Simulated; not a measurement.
# Tm4Sn2S10, a composed functional: a self-consistent calculation at fixed positions

Program: an electronic-structure code (development build), plane waves with its own PAW datasets. The cell is a known structure type with other elements put in, at an estimated volume. It was generated, and needn't be a real material.

## Input

Lengths are in Å, energies in eV and positions fractional. Keys for the starting density, mixing and convergence are left out.

```yaml
crystal:
  lattice:
    - [7.560631, 0.0, 0.0]
    - [0.0, 11.038346, 0.0]
    - [0.0, 0.0, 3.736514]
  atoms:
    - { symbol: Tm, position: [0.46231, 0.17255, 0.5] }
    - { symbol: Tm, position: [0.53769, 0.82745, 0.5] }
    - { symbol: Tm, position: [0.96231, 0.32745, 0.5] }
    - { symbol: Tm, position: [0.03769, 0.67255, 0.5] }
    - { symbol: Sn, position: [0.0, 0.0, 0.0] }
    - { symbol: Sn, position: [0.5, 0.5, 0.0] }
    - { symbol: S, position: [0.827, 0.09066, 0.5] }
    - { symbol: S, position: [0.173, 0.90934, 0.5] }
    - { symbol: S, position: [0.327, 0.40934, 0.5] }
    - { symbol: S, position: [0.673, 0.59066, 0.5] }
    - { symbol: S, position: [0.1701, 0.19536, 0.0] }
    - { symbol: S, position: [0.8299, 0.80464, 0.0] }
    - { symbol: S, position: [0.6701, 0.30464, 0.0] }
    - { symbol: S, position: [0.3299, 0.69536, 0.0] }
    - { symbol: S, position: [0.5, 0.0, 0.0] }
    - { symbol: S, position: [0.0, 0.5, 0.0] }
kpoints:
  mp_grid: { grid: [3, 2, 5], shift: [0.0, 0.0, 0.5] }
magnetization:
  spin_polarized: false
scf:
  occupations: { method: fermi_dirac }
  lower_state_search: "off"
hamiltonian:
  pseudopotentials: { kind: paw }
  xc: { exchange: { rpbe: 0.18, b88: 0.82 }, correlation: pbesol }
basis:
  ecutwfc: 420
```

## Result

- Free energy: -73020.9648 eV per cell, -4563.8103 eV per atom (its zero depends on the PAW datasets)
- Energy extrapolated to zero smearing: -73020.1290 eV per cell
- Valence electrons: 180
- k-points at the start of the run: 12
- Spin: not polarised

Electrons near each atom are the smooth valence density's integral over a sphere (radii in Å: Tm 1.40, Sn 1.40, S 1.32). The spheres may overlap, only waves up to 11 Å⁻¹ are summed, and the values aren't ionic charges.

| Atom | Electrons |
|---|---|
| Tm 1 | 20.87 |
| Tm 2 | 20.87 |
| Tm 3 | 20.87 |
| Tm 4 | 20.87 |
| Sn 5 | 12.43 |
| Sn 6 | 12.43 |
| S 7 | 5.43 |
| S 8 | 5.43 |
| S 9 | 5.43 |
| S 10 | 5.43 |
| S 11 | 5.40 |
| S 12 | 5.40 |
| S 13 | 5.40 |
| S 14 | 5.40 |
| S 15 | 5.41 |
| S 16 | 5.41 |

Long-wave Fourier components of the smooth valence density, as its integral over the cell times exp(-iG·r), in electrons:

| h k l | d, Å | Re | Im |
|---|---|---|---|
| 1 1 0 | 6.238 | -12.5 | 0.00 |
| 1 -1 0 | 6.238 | -12.5 | 0.00 |
| 0 2 0 | 5.519 | -19.3 | 0.00 |
| 1 2 0 | 4.458 | -10.5 | 0.00 |
| 1 -2 0 | 4.458 | 10.5 | 0.00 |
| 2 0 0 | 3.780 | 73.4 | 0.00 |
| 0 0 1 | 3.736 | -44.0 | 0.00 |
| 2 1 0 | 3.576 | 22.9 | 0.00 |
| 2 -1 0 | 3.576 | -22.9 | 0.00 |
| 1 3 0 | 3.308 | 69.4 | 0.00 |
| 1 -3 0 | 3.308 | 69.4 | 0.00 |
| 1 1 1 | 3.205 | 38.0 | 0.00 |
| 1 1 -1 | 3.205 | 38.0 | 0.00 |
| 1 -1 1 | 3.205 | 38.0 | 0.00 |

This state isn't known to be the ground state.
